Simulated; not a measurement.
# Te10Hf2, r2SCAN: a self-consistent calculation at fixed positions

Program: an electronic-structure code (development build), plane waves with its own PAW datasets. The cell matches entry 1527386 of the Crystallography Open Database, at 1.016 times its volume per atom.

## Input

Lengths are in Å, energies in eV and positions fractional. Keys for the starting density, mixing and convergence are left out.

```yaml
crystal:
  lattice:
    - [3.995541, 0.0, 0.0]
    - [1.99777, -7.284726, 0.0]
    - [0.0, 0.0, -13.80338]
  atoms:
    - { symbol: Te, position: [0.6635, 0.673, 0.75] }
    - { symbol: Te, position: [0.3365, 0.327, 0.25] }
    - { symbol: Te, position: [0.2099, 0.5802, 0.5647] }
    - { symbol: Te, position: [0.7901, 0.4198, 0.0647] }
    - { symbol: Te, position: [0.7901, 0.4198, 0.4353] }
    - { symbol: Te, position: [0.2099, 0.5802, 0.9353] }
    - { symbol: Hf, position: [0.3143, 0.3714, 0.75] }
    - { symbol: Hf, position: [0.6857, 0.6286, 0.25] }
    - { symbol: Te, position: [0.9299, 0.1402, 0.8506] }
    - { symbol: Te, position: [0.0701, 0.8598, 0.3506] }
    - { symbol: Te, position: [0.0701, 0.8598, 0.1494] }
    - { symbol: Te, position: [0.9299, 0.1402, 0.6494] }
kpoints:
  mp_grid: { grid: [5, 3, 2], shift: [0.5, 0.0, 0.0] }
magnetization:
  spin_polarized: false
scf:
  occupations: { method: fermi_dirac, width: 0.0285 }
  lower_state_search: "off"
hamiltonian:
  pseudopotentials: { kind: paw }
  xc: r2scan
basis:
  ecutwfc: 500
```

## Result

- Free energy: -101420.3417 eV per cell, -8451.6951 eV per atom (its zero depends on the PAW datasets)
- Energy extrapolated to zero smearing: -101420.3416 eV per cell
- Valence electrons: 212
- k-points at the start of the run: 16
- Spin: not polarised

Electrons near each atom are the smooth valence density's integral over a sphere (radii in Å: Te 1.40, Hf 1.40). The spheres may overlap, only waves up to 11 Å⁻¹ are summed, and the values aren't ionic charges.

| Atom | Electrons |
|---|---|
| Te 1 | 14.13 |
| Te 2 | 14.13 |
| Te 3 | 14.04 |
| Te 4 | 14.04 |
| Te 5 | 14.04 |
| Te 6 | 14.04 |
| Hf 7 | 23.87 |
| Hf 8 | 23.87 |
| Te 9 | 14.12 |
| Te 10 | 14.12 |
| Te 11 | 14.12 |
| Te 12 | 14.12 |

Long-wave Fourier components of the smooth valence density, as its integral over the cell times exp(-iG·r), in electrons:

| h k l | d, Å | Re | Im |
|---|---|---|---|
| 0 1 0 | 7.285 | -60.0 | 0.00 |
| 0 0 2 | 6.902 | -54.1 | 0.00 |
| 0 1 1 | 6.443 | 33.1 | 0.00 |
| 0 1 -1 | 6.443 | -33.1 | 0.00 |
| 0 1 2 | 5.010 | 1.63 | 0.00 |
| 0 1 -2 | 5.010 | 1.63 | 0.00 |
| 0 1 3 | 3.890 | -18.0 | 0.00 |
| 0 1 -3 | 3.890 | 18.0 | 0.00 |
| 1 0 0 | 3.853 | 24.6 | 0.00 |
| 1 1 0 | 3.853 | 24.6 | 0.00 |
| 1 1 1 | 3.711 | -18.7 | 0.00 |
| 1 1 -1 | 3.711 | 18.7 | 0.00 |
| 1 0 1 | 3.711 | 18.7 | 0.00 |
| 1 0 -1 | 3.711 | -18.7 | 0.00 |

This state isn't known to be the ground state.
